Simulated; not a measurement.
# Ni2O2Cl2H2, LDA with spin-orbit coupling: a self-consistent calculation at fixed positions

Program: an electronic-structure code (development build), plane waves with its own PAW datasets. The cell is a known structure type with other elements put in, at an estimated volume. It was generated, and needn't be a real material.

## Input

Lengths are in Å, energies in eV and positions fractional. Keys for the starting density, mixing and convergence are left out.

```yaml
crystal:
  lattice:
    - [3.430267, 0.0, 0.0]
    - [-1.715133, 2.970698, 0.0]
    - [0.0, 0.0, 9.575788]
  atoms:
    - { symbol: Ni, position: [0.3333, 0.6667, 0.00791], spin: 2, spin_axis: [0.0, 0.0, 1.0] }
    - { symbol: Ni, position: [0.6666, 0.3333, 0.50791], spin: 2, spin_axis: [0.0, 0.0, 1.0] }
    - { symbol: O, position: [0.0, 0.0, 0.0892] }
    - { symbol: O, position: [0.0, 0.0, 0.5892] }
    - { symbol: Cl, position: [0.3333, 0.6667, 0.3433] }
    - { symbol: Cl, position: [0.6666, 0.3333, 0.8433] }
    - { symbol: H, position: [0.0, 0.0, 0.18] }
    - { symbol: H, position: [0.0, 0.0, 0.68] }
kpoints:
  mp_grid: { grid: [6, 6, 2], shift: [0.0, 0.0, 0.0] }
magnetization:
  noncollinear: true
  spin_orbit: true
scf:
  occupations: { method: fermi_dirac }
hamiltonian:
  pseudopotentials: { kind: paw_fr }
  xc: lda
basis:
  ecutwfc: 420
```

## Result

- Free energy: -14776.2593 eV per cell, -1847.0324 eV per atom (its zero depends on the PAW datasets)
- Energy extrapolated to zero smearing: -14776.2410 eV per cell
- Valence electrons: 64
- k-points at the start of the run: 42
- Spin: spinor wavefunctions
- Total spin moment of the cell: about (0.0, 0.0, 4.0) μB

Electrons near each atom are the smooth valence density's integral over a sphere (radii in Å: Ni 1.38, O 0.95, Cl 1.28, H 0.66). The spheres may overlap, only waves up to 11 Å⁻¹ are summed, and the values aren't ionic charges. The spin moments are the program's own, under a smooth weight round each atom that overlaps its neighbours', so an atom can show some of a neighbour's spin and they needn't add up to the total.

| Atom | Electrons | Spin moment (x, y, z), μB |
|---|---|---|
| Ni 1 | 17.19 | 0.00, 0.00, 1.49 |
| Ni 2 | 17.19 | 0.00, 0.00, 1.49 |
| O 3 | 5.87 | 0.00, 0.00, 0.29 |
| O 4 | 5.87 | 0.00, 0.00, 0.29 |
| Cl 5 | 6.18 | 0.00, 0.00, 0.20 |
| Cl 6 | 6.18 | 0.00, 0.00, 0.20 |
| H 7 | 1.33 | 0.00, 0.00, 0.17 |
| H 8 | 1.33 | 0.00, 0.00, 0.17 |

Long-wave Fourier components of the smooth valence density, as the integral over the cell of the density times exp(-iG·r), in electrons:

| h k l | d, Å | Re | Im |
|---|---|---|---|
| 0 0 2 | 4.788 | 31.0 | -4.12 |
| 1 0 0 | 2.971 | -6.98 | -0.01 |
| 1 -1 0 | 2.971 | -6.98 | -0.01 |
| 0 1 0 | 2.971 | -6.98 | 0.00 |
| 1 0 1 | 2.837 | -5.71 | -19.6 |
| 1 0 -1 | 2.837 | 5.72 | -19.6 |
| 1 -1 1 | 2.837 | 5.71 | 19.6 |
| 1 -1 -1 | 2.837 | -5.72 | 19.6 |
| 0 1 1 | 2.837 | 5.71 | 19.6 |
| 0 1 -1 | 2.837 | -5.71 | 19.6 |
| 1 -1 2 | 2.524 | -8.38 | -8.91 |
| 1 -1 -2 | 2.524 | -8.38 | 8.90 |
| 1 0 2 | 2.524 | -8.38 | -8.91 |
| 1 0 -2 | 2.524 | -8.38 | 8.90 |

This state isn't known to be the ground state.
